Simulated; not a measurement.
# PdO2Ag2, PBEsol with spin-orbit coupling: a self-consistent calculation at fixed positions

Program: an electronic-structure code (development build), plane waves with its own PAW datasets. The cell is strained, with displaced atoms. It was generated, and needn't be a real material.

## Input

Lengths are in Å, energies in eV and positions fractional. Keys for the starting density, mixing and convergence are left out.

```yaml
crystal:
  lattice:
    - [-0.097529, 2.959806, -0.067144]
    - [4.462523, -0.147694, 0.008014]
    - [2.173791, 1.516522, -5.00934]
  atoms:
    - { symbol: Pd, position: [0.018973, 0.984985, 0.981428], spin: 1, spin_axis: [0.38356, 0.26759, -0.8839] }
    - { symbol: O, position: [0.373452, 0.847936, 0.272713] }
    - { symbol: O, position: [0.65579, 0.150139, 0.725063] }
    - { symbol: Ag, position: [0.366081, 0.349607, 0.287891] }
    - { symbol: Ag, position: [0.644135, 0.64568, 0.706977] }
kpoints:
  mp_grid: { grid: [6, 5, 4], shift: [0.5, 0.0, 0.5] }
magnetization:
  noncollinear: true
  spin_orbit: true
scf:
  occupations: { method: fermi_dirac }
hamiltonian:
  pseudopotentials: { kind: paw_fr }
  xc: pbesol
basis:
  ecutwfc: 420
```

## Result

- Free energy: -23075.1921 eV per cell, -4615.0384 eV per atom (its zero depends on the PAW datasets)
- Energy extrapolated to zero smearing: -23075.1808 eV per cell
- Valence electrons: 68
- k-points at the start of the run: 120
- Spin: spinor wavefunctions, with every site's spin moment under 0.01 μB

Electrons near each atom are the smooth valence density's integral over a sphere (radii in Å: Pd 1.40, O 0.95, Ag 1.40). The spheres may overlap, only waves up to 11 Å⁻¹ are summed, and the values aren't ionic charges.

| Atom | Electrons |
|---|---|
| Pd 1 | 17.75 |
| O 2 | 5.57 |
| O 3 | 5.65 |
| Ag 4 | 18.02 |
| Ag 5 | 18.04 |

Long-wave Fourier components of the smooth valence density, as its integral over the cell times exp(-iG·r), in electrons:

| h k l | d, Å | Re | Im |
|---|---|---|---|
| 0 0 1 | 4.976 | 5.30 | 1.60 |
| 0 1 0 | 4.068 | 1.77 | 1.10 |
| 0 1 1 | 4.064 | 2.06 | 2.42 |
| 1 0 1 | 2.866 | -8.65 | 0.68 |
| 1 0 0 | 2.797 | -9.70 | -0.32 |
| 0 1 -1 | 2.662 | 24.5 | -0.24 |
| 0 1 2 | 2.659 | 24.3 | 4.19 |
| 1 -1 0 | 2.539 | 24.0 | -2.40 |
| 0 0 2 | 2.488 | -16.5 | 1.58 |
| 1 1 1 | 2.390 | 22.8 | 1.41 |
| 1 -1 1 | 2.299 | 4.35 | -0.83 |
| 1 0 2 | 2.256 | 32.6 | 0.56 |
| 0 2 1 | 2.228 | 34.0 | 3.53 |
| 1 -1 -1 | 2.227 | 5.02 | -2.62 |

This state isn't known to be the ground state.
